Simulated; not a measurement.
# Cu2Si2Dy2, PBE +U: a self-consistent calculation at fixed positions

Program: an electronic-structure code (development build), plane waves with its own PAW datasets. The cell matches entry 1542217 of the Crystallography Open Database, at 0.989 times its volume per atom.

## Input

Lengths are in Å, energies in eV and positions fractional. Keys for the starting density, mixing and convergence are left out.

```yaml
crystal:
  lattice:
    - [4.13027322, 0.0, 0.0]
    - [-2.06513661, 3.57692021, 0.0]
    - [0.0, 0.0, 7.38786931]
  atoms:
    - { symbol: Cu, position: [0.3333, 0.6667, 0.25], spin: 1.0 }
    - { symbol: Cu, position: [0.6666, 0.3333, 0.75], spin: 1.0 }
    - { symbol: Si, position: [0.3333, 0.6667, 0.75], spin: 0.0 }
    - { symbol: Si, position: [0.6666, 0.3333, 0.25], spin: 0.0 }
    - { symbol: Dy, position: [0.0, 0.0, 0.0], spin: 5.0 }
    - { symbol: Dy, position: [0.0, 0.0, 0.5], spin: 5.0 }
kpoints:
  mp_grid: { grid: [5, 5, 3], shift: [0.0, 0.0, 0.5] }
magnetization:
  spin_polarized: true
scf:
  occupations: { method: fermi_dirac }
hamiltonian:
  pseudopotentials: { kind: paw }
  xc: pbe
  hubbard:
    projectors: all-electron-ortho-atomic
    sites:
      - { species: Cu, l: d, u: 2.53, j: 0.58 }
      - { species: Dy, l: f, u: 5.38, j: 0.91 }
basis:
  ecutwfc: 420
```

## Result

- Free energy: -35735.7553 eV per cell, -5955.9592 eV per atom (its zero depends on the PAW datasets)
- Energy extrapolated to zero smearing: -35735.7135 eV per cell
- Valence electrons: 86
- k-points at the start of the run: 18
- Spin: collinear
- Total spin moment of the cell: about 10.2 μB

Electrons near each atom are the smooth valence density's integral over a sphere (radii in Å: Cu 1.40, Si 1.40, Dy 1.40). The spheres may overlap, only waves up to 11 Å⁻¹ are summed, and the values aren't ionic charges. The spin moments are the program's own, from other spheres that don't overlap.

| Atom | Electrons | Spin moment, μB |
|---|---|---|
| Cu 1 | 18.84 | 0.01 |
| Cu 2 | 18.84 | 0.01 |
| Si 3 | 3.52 | -0.02 |
| Si 4 | 3.52 | -0.02 |
| Dy 5 | 17.76 | 5.01 |
| Dy 6 | 17.76 | 5.01 |

Long-wave Fourier components of the smooth valence density, as its integral over the cell times exp(-iG·r), in electrons:

| h k l | d, Å | Re | Im |
|---|---|---|---|
| 0 0 2 | 3.694 | -6.65 | 0.00 |
| 1 0 0 | 3.577 | 10.6 | -0.01 |
| 1 -1 0 | 3.577 | 10.6 | -0.01 |
| 0 1 0 | 3.577 | 10.7 | 0.00 |
| 1 0 1 | 3.219 | -23.7 | -0.01 |
| 1 0 -1 | 3.219 | 23.7 | 0.01 |
| 1 -1 1 | 3.219 | 23.7 | 0.01 |
| 1 -1 -1 | 3.219 | -23.7 | -0.01 |
| 0 1 1 | 3.219 | 23.7 | 0.00 |
| 0 1 -1 | 3.219 | -23.7 | 0.00 |
| 1 0 2 | 2.570 | 36.1 | 0.00 |
| 1 0 -2 | 2.570 | 36.1 | 0.00 |
| 1 -1 2 | 2.570 | 36.1 | 0.00 |
| 1 -1 -2 | 2.570 | 36.1 | 0.00 |

A later search on this cell and these settings reached a lower state, so the state above isn't the ground state. An open f shell has many self-consistent states, and a run often ends in a higher one.
